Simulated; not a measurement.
# Co6W2, PBE0: a self-consistent calculation at fixed positions

Program: an electronic-structure code (development build), plane waves with its own PAW datasets. The cell matches entry 1524836 of the Crystallography Open Database, at 0.989 times its volume per atom.

## Input

Lengths are in Å, energies in eV and positions fractional. Keys for the starting density, mixing and convergence are left out.

```yaml
crystal:
  lattice:
    - [2.550288, 4.417229, 0.0]
    - [-2.550288, 4.417229, 0.0]
    - [0.0, 0.0, 4.10437]
  atoms:
    - { symbol: Co, position: [0.833, 0.833, 0.25] }
    - { symbol: Co, position: [0.167, 0.666, 0.75] }
    - { symbol: Co, position: [0.334, 0.833, 0.25] }
    - { symbol: Co, position: [0.167, 0.167, 0.75] }
    - { symbol: Co, position: [0.833, 0.334, 0.25] }
    - { symbol: Co, position: [0.666, 0.167, 0.75] }
    - { symbol: W, position: [0.3333, 0.3334, 0.25] }
    - { symbol: W, position: [0.6666, 0.6667, 0.75] }
kpoints:
  mp_grid: { grid: [2, 2, 3], shift: [0, 0, 0] }
magnetization:
  spin_polarized: false
scf:
  occupations: { method: methfessel_paxton, width: 0.0129 }
hamiltonian:
  pseudopotentials: { kind: paw }
  xc: pbe0
basis:
  ecutwfc: 420
```

## Result

The hybrid ran on the mesh above. Its free energy and density were then corrected to a 4×4×5 mesh, by adding the change that a PBE run showed between the two meshes.

- Free energy: -51507.3107 eV per cell, -6438.4138 eV per atom (its zero depends on the PAW datasets)
- Valence electrons: 130
- k-points at the start of the run: 6
- Spin: not polarised

Electrons near each atom are the smooth valence density's integral over a sphere (radii in Å: Co 1.39, W 1.40). The spheres may overlap, only waves up to 11 Å⁻¹ are summed, and the values aren't ionic charges.

| Atom | Electrons |
|---|---|
| Co 1 | 17.34 |
| Co 2 | 17.33 |
| Co 3 | 17.33 |
| Co 4 | 17.34 |
| Co 5 | 17.33 |
| Co 6 | 17.33 |
| W 7 | 12.69 |
| W 8 | 12.69 |

Long-wave Fourier components of the smooth valence density, as its integral over the cell times exp(-iG·r), in electrons:

| h k l | d, Å | Re | Im |
|---|---|---|---|
| 1 1 0 | 4.417 | 4.36 | 0.00 |
| 0 1 0 | 4.417 | 4.35 | 0.00 |
| 1 0 0 | 4.417 | 4.35 | 0.00 |
| 1 1 1 | 3.007 | -9.51 | 0.00 |
| 1 1 -1 | 3.007 | 9.51 | 0.00 |
| 0 1 1 | 3.007 | 9.51 | 0.00 |
| 0 1 -1 | 3.007 | -9.51 | 0.00 |
| 1 0 1 | 3.007 | 9.51 | 0.00 |
| 1 0 -1 | 3.007 | -9.51 | 0.00 |
| 1 2 0 | 2.550 | -11.3 | 0.00 |
| 2 1 0 | 2.550 | -11.3 | 0.00 |
| 1 -1 0 | 2.550 | -11.3 | 0.01 |
| 2 2 0 | 2.209 | -35.7 | 0.00 |
| 0 2 0 | 2.209 | -35.7 | 0.00 |

This state isn't known to be the ground state.
